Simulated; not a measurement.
# Cs2N2O6, a composed functional: a self-consistent calculation at fixed positions

Program: an electronic-structure code (development build), plane waves with its own PAW datasets. The cell is a slab in vacuum. It was generated, and needn't be a real material.

## Input

Lengths are in Å, energies in eV and positions fractional. Keys for the starting density, mixing and convergence are left out.

```yaml
crystal:
  lattice:
    - [5.051067, 0.0, 0.0]
    - [-0.050852, -5.377111, 0.0]
    - [0.0, 0.0, 22.00850869]
  atoms:
    - { symbol: Cs, position: [0.557008, 0.519804, 0.53465018] }
    - { symbol: Cs, position: [0.408514, 0.982749, 0.38621427] }
    - { symbol: "N", position: [0.952124, 0.042183, 0.53360515] }
    - { symbol: "N", position: [0.996232, 0.48971, 0.39365054] }
    - { symbol: O, position: [0.849477, 0.032852, 0.58150984] }
    - { symbol: O, position: [0.866258, 0.013558, 0.4794027] }
    - { symbol: O, position: [0.090012, 0.532554, 0.44080317] }
    - { symbol: O, position: [0.099494, 0.529252, 0.61378574] }
    - { symbol: O, position: [0.205462, 0.987738, 0.52748435] }
    - { symbol: O, position: [0.748699, 0.503289, 0.39173659] }
kpoints:
  mp_grid: { grid: [4, 4, 1], shift: [0.0, 0.0, 0.0] }
magnetization:
  spin_polarized: false
scf:
  occupations: { method: fermi_dirac }
  lower_state_search: "off"
hamiltonian:
  pseudopotentials: { kind: paw }
  xc:
    exchange: { pbe: { weight: 1.0, kappa: 0.591, mu: 0.2172 } }
    correlation: pbesol
efield:
  axis: 3
  dipole_correction: true
  amplitude: 0.139
basis:
  ecutwfc: 420
```

## Result

- Free energy: -15506.0274 eV per cell, -1550.6027 eV per atom (its zero depends on the PAW datasets)
- Energy extrapolated to zero smearing: -15505.8146 eV per cell
- Valence electrons: 64
- k-points at the start of the run: 10
- Spin: not polarised

Electrons near each atom are the smooth valence density's integral over a sphere (radii in Å: Cs 1.40, N 1.02, O 0.95). The spheres may overlap, only waves up to 11 Å⁻¹ are summed, and the values aren't ionic charges.

| Atom | Electrons |
|---|---|
| Cs 1 | 6.68 |
| Cs 2 | 6.67 |
| N 3 | 6.74 |
| N 4 | 6.37 |
| O 5 | 6.07 |
| O 6 | 5.90 |
| O 7 | 6.14 |
| O 8 | 5.16 |
| O 9 | 5.80 |
| O 10 | 5.95 |

Long-wave Fourier components of the smooth valence density, as its integral over the cell times exp(-iG·r), in electrons:

| h k l | d, Å | Re | Im |
|---|---|---|---|
| 0 0 1 | 22.009 | -55.6 | -4.63 |
| 0 0 2 | 11.004 | 34.6 | 5.76 |
| 0 0 3 | 7.336 | -10.7 | -2.37 |
| 0 0 4 | 5.502 | -6.44 | -3.58 |
| 0 1 0 | 5.377 | -0.43 | 1.11 |
| 0 1 1 | 5.223 | -0.74 | 2.31 |
| 0 1 -1 | 5.223 | -1.77 | -3.93 |
| 1 0 0 | 5.051 | 14.7 | 2.65 |
| 1 0 1 | 4.923 | -12.1 | 0.24 |
| 1 0 -1 | 4.923 | -14.3 | -5.38 |
| 0 1 2 | 4.831 | 4.53 | -6.21 |
| 0 1 -2 | 4.831 | 6.50 | 6.40 |
| 1 0 2 | 4.590 | 7.78 | -1.31 |
| 1 0 -2 | 4.590 | 10.6 | 5.62 |

This state isn't known to be the ground state.
